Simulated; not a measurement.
# Pb4O2F2Br2, r2SCAN: a self-consistent calculation at fixed positions

Program: an electronic-structure code (development build), plane waves with its own PAW datasets. The cell is a known structure type with other elements put in, at an estimated volume, with no exact symmetry. It was generated, and needn't be a real material.

## Input

Lengths are in Å, energies in eV and positions fractional. Keys for the starting density, mixing and convergence are left out.

```yaml
crystal:
  lattice:
    - [-5.93699046, 0.08524119, -0.02839158]
    - [0.08524119, -5.84074205, -0.01787375]
    - [-0.01149962, 2.93996368, 6.45595163]
  atoms:
    - { symbol: Pb, position: [0.80279, 0.888961, 0.234771] }
    - { symbol: Pb, position: [0.180216, 0.336862, 0.284102] }
    - { symbol: Pb, position: [0.771535, 0.614802, 0.699992] }
    - { symbol: Pb, position: [0.238123, 0.093439, 0.707103] }
    - { symbol: O, position: [0.975073, 0.279045, 0.511888] }
    - { symbol: O, position: [0.006427, 0.769701, 0.492188] }
    - { symbol: F, position: [0.497709, 0.274382, 0.482011] }
    - { symbol: F, position: [0.476537, 0.741855, 0.540363] }
    - { symbol: Br, position: [0.767538, 0.244653, 0.97239] }
    - { symbol: Br, position: [0.222867, 0.710424, 0.032948] }
kpoints:
  mp_grid: { grid: [3, 4, 3], shift: [0.5, 0.0, 0.0] }
magnetization:
  spin_polarized: false
scf:
  occupations: { method: fermi_dirac, width: 0.0308 }
  lower_state_search: "off"
hamiltonian:
  pseudopotentials: { kind: paw }
  xc: r2scan
basis:
  ecutwfc: 500
```

## Result

- Free energy: -56029.9973 eV per cell, -5602.9997 eV per atom (its zero depends on the PAW datasets)
- Energy extrapolated to zero smearing: -56029.9973 eV per cell
- Valence electrons: 96
- k-points at the start of the run: 19
- Spin: not polarised

Electrons near each atom are the smooth valence density's integral over a sphere (radii in Å: Pb 1.40, O 0.95, F 0.96, Br 1.40). The spheres may overlap, only waves up to 11 Å⁻¹ are summed, and the values aren't ionic charges.

| Atom | Electrons |
|---|---|
| Pb 1 | 11.77 |
| Pb 2 | 11.90 |
| Pb 3 | 11.85 |
| Pb 4 | 11.79 |
| O 5 | 5.65 |
| O 6 | 5.58 |
| F 7 | 6.69 |
| F 8 | 6.69 |
| Br 9 | 6.09 |
| Br 10 | 6.11 |

Long-wave Fourier components of the smooth valence density, as its integral over the cell times exp(-iG·r), in electrons:

| h k l | d, Å | Re | Im |
|---|---|---|---|
| 0 0 1 | 6.447 | -21.3 | 0.24 |
| 1 0 0 | 5.935 | 10.6 | 0.03 |
| 0 1 -1 | 5.332 | 5.56 | 3.42 |
| 0 1 0 | 5.306 | 0.76 | -1.20 |
| 1 0 -1 | 4.388 | 2.74 | 8.98 |
| 1 0 1 | 4.345 | 0.85 | -3.28 |
| 1 -1 0 | 4.017 | 14.9 | -1.79 |
| 1 -1 1 | 4.011 | 13.2 | 1.68 |
| 1 1 -1 | 3.923 | -16.4 | 4.47 |
| 1 1 0 | 3.897 | -13.4 | -3.02 |
| 0 1 -2 | 3.472 | -15.8 | 2.57 |
| 0 1 1 | 3.451 | -0.36 | 0.16 |
| 0 0 2 | 3.223 | -2.39 | -8.94 |
| 1 -1 -1 | 3.016 | -26.5 | 5.69 |

This state isn't known to be the ground state.
